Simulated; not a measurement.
# Bi4Au2, a composed functional: a self-consistent calculation at fixed positions

Program: an electronic-structure code (development build), plane waves with its own PAW datasets. The cell is a known structure type with other elements put in, at an estimated volume, with no exact symmetry. It was generated, and needn't be a real material.

## Input

Lengths are in Å, energies in eV and positions fractional. Keys for the starting density, mixing and convergence are left out.

```yaml
crystal:
  lattice:
    - [-0.0560032, 4.27771098, -0.02444105]
    - [6.65957399, -2.2227941, 0.11102593]
    - [1.19875535, 0.0155382, -5.53980364]
  atoms:
    - { symbol: Bi, position: [0.146089, 0.362208, 0.776588] }
    - { symbol: Bi, position: [0.735499, 0.675754, 0.285508] }
    - { symbol: Bi, position: [0.574898, 0.099862, 0.288776] }
    - { symbol: Bi, position: [0.444513, 0.896054, 0.835304] }
    - { symbol: Au, position: [0.245885, 0.428009, 0.221929] }
    - { symbol: Au, position: [0.837716, 0.555574, 0.802001] }
kpoints:
  mp_grid: { grid: [5, 3, 3], shift: [0.0, 0.0, 0.0] }
magnetization:
  spin_polarized: false
scf:
  occupations: { method: tetrahedron }
  lower_state_search: "off"
hamiltonian:
  pseudopotentials: { kind: paw }
  xc: { exchange: r2scan, correlation: pbesol }
basis:
  ecutwfc: 500
```

## Result

- Free energy: -76053.6578 eV per cell, -12675.6096 eV per atom (its zero depends on the PAW datasets)
- Valence electrons: 98
- k-points at the start of the run: 23
- Spin: not polarised

Electrons near each atom are the smooth valence density's integral over a sphere (radii in Å: Bi 1.40, Au 1.40). The spheres may overlap, only waves up to 11 Å⁻¹ are summed, and the values aren't ionic charges.

| Atom | Electrons |
|---|---|
| Bi 1 | 13.28 |
| Bi 2 | 13.06 |
| Bi 3 | 12.81 |
| Bi 4 | 12.81 |
| Au 5 | 18.20 |
| Au 6 | 18.31 |

Long-wave Fourier components of the smooth valence density, as its integral over the cell times exp(-iG·r), in electrons:

| h k l | d, Å | Re | Im |
|---|---|---|---|
| 0 1 0 | 6.501 | -24.7 | 0.33 |
| 0 0 1 | 5.557 | 10.7 | -1.83 |
| 0 1 1 | 4.707 | -10.5 | -1.53 |
| 1 -1 0 | 4.096 | -5.14 | 6.74 |
| 1 0 0 | 4.030 | -5.45 | 1.03 |
| 0 1 -1 | 3.865 | 0.89 | 4.78 |
| 1 -1 -1 | 3.381 | -11.8 | 14.6 |
| 1 0 1 | 3.379 | -0.15 | 8.33 |
| 0 2 0 | 3.250 | 15.8 | 3.52 |
| 1 -1 1 | 3.219 | 4.57 | -10.5 |
| 1 0 -1 | 3.157 | 2.15 | -16.1 |
| 1 -2 0 | 3.087 | -34.6 | -4.02 |
| 0 2 1 | 3.083 | -6.31 | 12.0 |
| 1 1 0 | 3.003 | -37.0 | -0.18 |

This state isn't known to be the ground state.
